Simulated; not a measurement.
# AgSbLi2, PBE: a self-consistent calculation at fixed positions

Program: an electronic-structure code (development build), plane waves with its own PAW datasets. The cell is strained, with displaced atoms. It was generated, and needn't be a real material.

## Input

Lengths are in Å, energies in eV and positions fractional. Keys for the starting density, mixing and convergence are left out.

```yaml
crystal:
  lattice:
    - [0.017124, 3.337883, 3.34112]
    - [3.339289, 0.015402, 3.342842]
    - [3.345136, 3.345453, 0.009554]
  atoms:
    - { symbol: Ag, position: [0.767896, 0.739331, 0.747847] }
    - { symbol: Sb, position: [0.967728, 0.986326, 0.05728] }
    - { symbol: Li, position: [0.242548, 0.26131, 0.250372] }
    - { symbol: Li, position: [0.480109, 0.517454, 0.488584] }
kpoints:
  mp_grid: { grid: [5, 5, 5], shift: [0.0, 0.0, 0.5] }
magnetization:
  spin_polarized: false
scf:
  occupations: { method: methfessel_paxton, width: 0.0472 }
  lower_state_search: "off"
hamiltonian:
  pseudopotentials: { kind: paw }
  xc: pbe
basis:
  ecutwfc: 420
```

## Result

- Free energy: -14486.1608 eV per cell, -3621.5402 eV per atom (its zero depends on the PAW datasets)
- Energy extrapolated to zero smearing: -14486.1608 eV per cell
- Valence electrons: 40
- k-points at the start of the run: 63
- Spin: not polarised

Electrons near each atom are the smooth valence density's integral over a sphere (radii in Å: Ag 1.40, Sb 1.40, Li 1.40). The spheres may overlap, only waves up to 11 Å⁻¹ are summed, and the values aren't ionic charges.

| Atom | Electrons |
|---|---|
| Ag 1 | 18.10 |
| Sb 2 | 13.20 |
| Li 3 | 2.67 |
| Li 4 | 2.58 |

Long-wave Fourier components of the smooth valence density, as the integral over the cell of the density times exp(-iG·r), in electrons:

| h k l | d, Å | Re | Im |
|---|---|---|---|
| 1 1 1 | 3.867 | 8.18 | -13.5 |
| 0 0 1 | 3.852 | 7.71 | 8.65 |
| 0 1 0 | 3.843 | 7.42 | 13.7 |
| 1 0 0 | 3.841 | 10.1 | 14.3 |
| 1 1 0 | 3.337 | -4.29 | 3.47 |
| 1 0 1 | 3.334 | -3.99 | 0.12 |
| 0 1 1 | 3.334 | -4.21 | -3.65 |
| 1 1 2 | 2.365 | 19.8 | -2.89 |
| 1 2 1 | 2.362 | 20.4 | 0.27 |
| 2 1 1 | 2.361 | 20.2 | -0.19 |
| 0 1 -1 | 2.356 | 19.7 | 3.13 |
| 1 0 -1 | 2.354 | 19.2 | 2.58 |
| 1 -1 0 | 2.349 | 20.0 | -0.45 |
| 1 2 2 | 2.017 | 3.45 | 4.86 |

This state isn't known to be the ground state.
